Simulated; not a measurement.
# Re2Ga2Si2, PBEsol: a self-consistent calculation at fixed positions

Program: an electronic-structure code (development build), plane waves with its own PAW datasets. The cell matches entry 4345680 of the Crystallography Open Database, at 1.013 times its volume per atom.

## Input

Lengths are in Å, energies in eV and positions fractional. Keys for the starting density, mixing and convergence are left out.

```yaml
crystal:
  lattice:
    - [3.207933, 0.0, 0.0]
    - [0.0, 3.207933, 0.0]
    - [0.0, 0.0, 8.088626]
  atoms:
    - { symbol: Re, position: [0.75, 0.75, 0.73063] }
    - { symbol: Re, position: [0.25, 0.25, 0.26937] }
    - { symbol: Ga, position: [0.25, 0.25, 0.9146] }
    - { symbol: Ga, position: [0.75, 0.75, 0.0854] }
    - { symbol: Si, position: [0.75, 0.75, 0.4152] }
    - { symbol: Si, position: [0.25, 0.25, 0.5848] }
kpoints:
  mp_grid: { grid: [6, 6, 3], shift: [0.5, 0.5, 0.0] }
magnetization:
  spin_polarized: false
scf:
  occupations: { method: fermi_dirac }
  lower_state_search: "off"
hamiltonian:
  pseudopotentials: { kind: paw }
  xc: pbesol
basis:
  ecutwfc: 420
```

## Result

- Free energy: -30206.0945 eV per cell, -5034.3491 eV per atom (its zero depends on the PAW datasets)
- Energy extrapolated to zero smearing: -30206.0920 eV per cell
- Valence electrons: 64
- k-points at the start of the run: 12
- Spin: not polarised

Electrons near each atom are the smooth valence density's integral over a sphere (radii in Å: Re 1.40, Ga 1.40, Si 1.40). The spheres may overlap, only waves up to 11 Å⁻¹ are summed, and the values aren't ionic charges.

| Atom | Electrons |
|---|---|
| Re 1 | 13.88 |
| Re 2 | 13.88 |
| Ga 3 | 12.41 |
| Ga 4 | 12.41 |
| Si 5 | 3.89 |
| Si 6 | 3.89 |

Long-wave Fourier components of the smooth valence density, as its integral over the cell times exp(-iG·r), in electrons:

| h k l | d, Å | Re | Im |
|---|---|---|---|
| 0 0 1 | 8.089 | 11.9 | 0.00 |
| 0 0 2 | 4.044 | -8.73 | 0.00 |
| 0 1 1 | 2.982 | -5.98 | 0.00 |
| 0 1 -1 | 2.982 | 5.98 | 0.00 |
| 1 0 1 | 2.982 | -5.98 | 0.00 |
| 1 0 -1 | 2.982 | 5.98 | 0.00 |
| 0 0 3 | 2.696 | 4.67 | 0.00 |
| 0 1 2 | 2.513 | 16.6 | 0.00 |
| 0 1 -2 | 2.513 | -16.6 | 0.00 |
| 1 0 2 | 2.513 | 16.6 | 0.00 |
| 1 0 -2 | 2.513 | -16.6 | 0.00 |
| 1 1 0 | 2.268 | -27.1 | 0.00 |
| 1 -1 0 | 2.268 | 27.1 | 0.00 |
| 1 1 1 | 2.184 | -11.1 | 0.00 |

This state isn't known to be the ground state.
